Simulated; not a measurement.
# TiO, PBE +U: a self-consistent calculation at fixed positions

Program: an electronic-structure code (development build), plane waves with its own PAW datasets. The cell is a known structure type with other elements put in, at an estimated volume. It was generated, and needn't be a real material.

## Input

Lengths are in Å, energies in eV and positions fractional. Keys for the starting density, mixing and convergence are left out.

```yaml
crystal:
  lattice:
    - [0.0, 2.23761565, 2.23761565]
    - [2.23761565, 0.0, 2.23761565]
    - [2.23761565, 2.23761565, 0.0]
  atoms:
    - { symbol: Ti, position: [0.0, 0.0, 0.0], spin: 2.0 }
    - { symbol: O, position: [0.5, 0.5, 0.5] }
kpoints:
  mp_grid: { grid: [7, 7, 7], shift: [0.0, 0.0, 0.0] }
magnetization:
  spin_polarized: true
scf:
  occupations: { method: gaussian, width: 0.0525 }
hamiltonian:
  pseudopotentials: { kind: paw }
  xc: pbe
  hubbard:
    projectors: all-electron-ortho-atomic
    sites: [{ species: Ti, l: d, u_eff: 2.73 }]
basis:
  ecutwfc: 420
```

## Result

- Free energy: -3066.9001 eV per cell, -1533.4500 eV per atom (its zero depends on the PAW datasets)
- Energy extrapolated to zero smearing: -3066.8998 eV per cell
- Valence electrons: 18
- k-points at the start of the run: 172 (the crystal's symmetry wasn't imposed)
- Spin: collinear
- Total spin moment of the cell: about 2.0 μB

Electrons near each atom are the smooth valence density's integral over a sphere (radii in Å: Ti 1.40, O 0.95). The spheres may overlap, only waves up to 11 Å⁻¹ are summed, and the values aren't ionic charges. The spin moments are the program's own, from other spheres that don't overlap.

| Atom | Electrons | Spin moment, μB |
|---|---|---|
| Ti 1 | 11.02 | 1.38 |
| O 2 | 5.74 | 0.06 |

Eigenvalues of the Hubbard occupation matrices (spin up; spin down):

- Ti 1 3d: 0.11 0.13 0.13 0.95 0.95; 0.05 0.05 0.06 0.12 0.12

Long-wave Fourier components of the smooth valence density, as its integral over the cell times exp(-iG·r), in electrons:

| h k l | d, Å | Re | Im |
|---|---|---|---|
| 0 0 1 | 2.584 | 2.46 | 0.00 |
| 0 1 0 | 2.584 | 2.54 | 0.00 |
| 1 0 0 | 2.584 | 2.46 | 0.00 |
| 1 1 1 | 2.584 | 2.46 | 0.00 |
| 0 1 1 | 2.238 | 9.14 | 0.00 |
| 1 0 1 | 2.238 | 9.14 | 0.00 |
| 1 1 0 | 2.238 | 9.14 | 0.00 |
| 1 2 1 | 1.582 | 5.53 | 0.00 |
| 2 1 1 | 1.582 | 5.30 | 0.00 |
| 0 1 -1 | 1.582 | 5.53 | 0.00 |
| 1 0 -1 | 1.582 | 5.30 | 0.00 |
| 1 1 2 | 1.582 | 5.30 | 0.00 |
| 1 -1 0 | 1.582 | 5.53 | 0.00 |
| 0 1 2 | 1.349 | 0.85 | 0.00 |

This state isn't known to be the ground state.
